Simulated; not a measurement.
# Co3Ba3O6, a composed functional: a self-consistent calculation at fixed positions

Program: an electronic-structure code (development build), plane waves with its own PAW datasets. The cell matches entry 2310969 of the Crystallography Open Database, at 1.023 times its volume per atom.

## Input

Lengths are in Å, energies in eV and positions fractional. Keys for the starting density, mixing and convergence are left out.

```yaml
crystal:
  lattice:
    - [5.89477805, 0.0, 0.0]
    - [-2.94738902, 5.10502894, 0.0]
    - [0.0, 0.0, 6.78151389]
  atoms:
    - { symbol: Co, position: [0.5, 0.0, 0.3333] }
    - { symbol: Co, position: [0.0, 0.5, 0.66663] }
    - { symbol: Co, position: [0.5, 0.5, 0.99997] }
    - { symbol: Ba, position: [0.65, 0.0, 0.8333] }
    - { symbol: Ba, position: [0.0, 0.65, 0.16663] }
    - { symbol: Ba, position: [0.35, 0.35, 0.49997] }
    - { symbol: O, position: [0.41, 0.19, 0.15] }
    - { symbol: O, position: [0.81, 0.22, 0.48333] }
    - { symbol: O, position: [0.78, 0.59, 0.81667] }
    - { symbol: O, position: [0.19, 0.41, 0.85] }
    - { symbol: O, position: [0.22, 0.81, 0.51667] }
    - { symbol: O, position: [0.59, 0.78, 0.18333] }
kpoints:
  mp_grid: { grid: [4, 4, 3], shift: [0.0, 0.0, 0.0] }
magnetization:
  spin_polarized: false
scf:
  occupations: { method: tetrahedron }
  lower_state_search: "off"
hamiltonian:
  pseudopotentials: { kind: paw }
  xc: { exchange: { rpbe: 0.17, rpw86: 0.83 }, correlation: lda }
basis:
  ecutwfc: 420
```

## Result

- Free energy: -37204.5639 eV per cell, -3100.3803 eV per atom (its zero depends on the PAW datasets)
- Valence electrons: 117
- k-points at the start of the run: 10
- Spin: not polarised

Electrons near each atom are the smooth valence density's integral over a sphere (radii in Å: Co 1.39, Ba 1.40, O 0.95). The spheres may overlap, only waves up to 11 Å⁻¹ are summed, and the values aren't ionic charges.

| Atom | Electrons |
|---|---|
| Co 1 | 17.32 |
| Co 2 | 17.32 |
| Co 3 | 17.32 |
| Ba 4 | 7.44 |
| Ba 5 | 7.44 |
| Ba 6 | 7.44 |
| O 7 | 5.67 |
| O 8 | 5.67 |
| O 9 | 5.67 |
| O 10 | 5.67 |
| O 11 | 5.67 |
| O 12 | 5.67 |

Long-wave Fourier components of the smooth valence density, as the integral over the cell of the density times exp(-iG·r), in electrons:

| h k l | d, Å | Re | Im |
|---|---|---|---|
| 1 0 0 | 5.105 | -19.4 | 0.00 |
| 1 -1 0 | 5.105 | -19.4 | 0.00 |
| 0 1 0 | 5.105 | -19.4 | 0.00 |
| 1 0 1 | 4.079 | -19.0 | 32.8 |
| 1 0 -1 | 4.079 | -12.6 | -21.8 |
| 1 -1 1 | 4.079 | 25.2 | 0.00 |
| 1 -1 -1 | 4.079 | 37.9 | -0.01 |
| 0 1 1 | 4.079 | -12.6 | -21.8 |
| 0 1 -1 | 4.079 | -19.0 | 32.8 |
| 2 -1 0 | 2.947 | -22.0 | -5.59 |
| 1 1 0 | 2.947 | -22.0 | 5.59 |
| 1 -2 0 | 2.947 | -22.0 | 5.59 |
| 0 1 2 | 2.825 | -5.97 | 10.3 |
| 0 1 -2 | 2.825 | -13.4 | -23.2 |

This state isn't known to be the ground state. Spin polarisation was switched off, and a magnetic state may lie much lower.
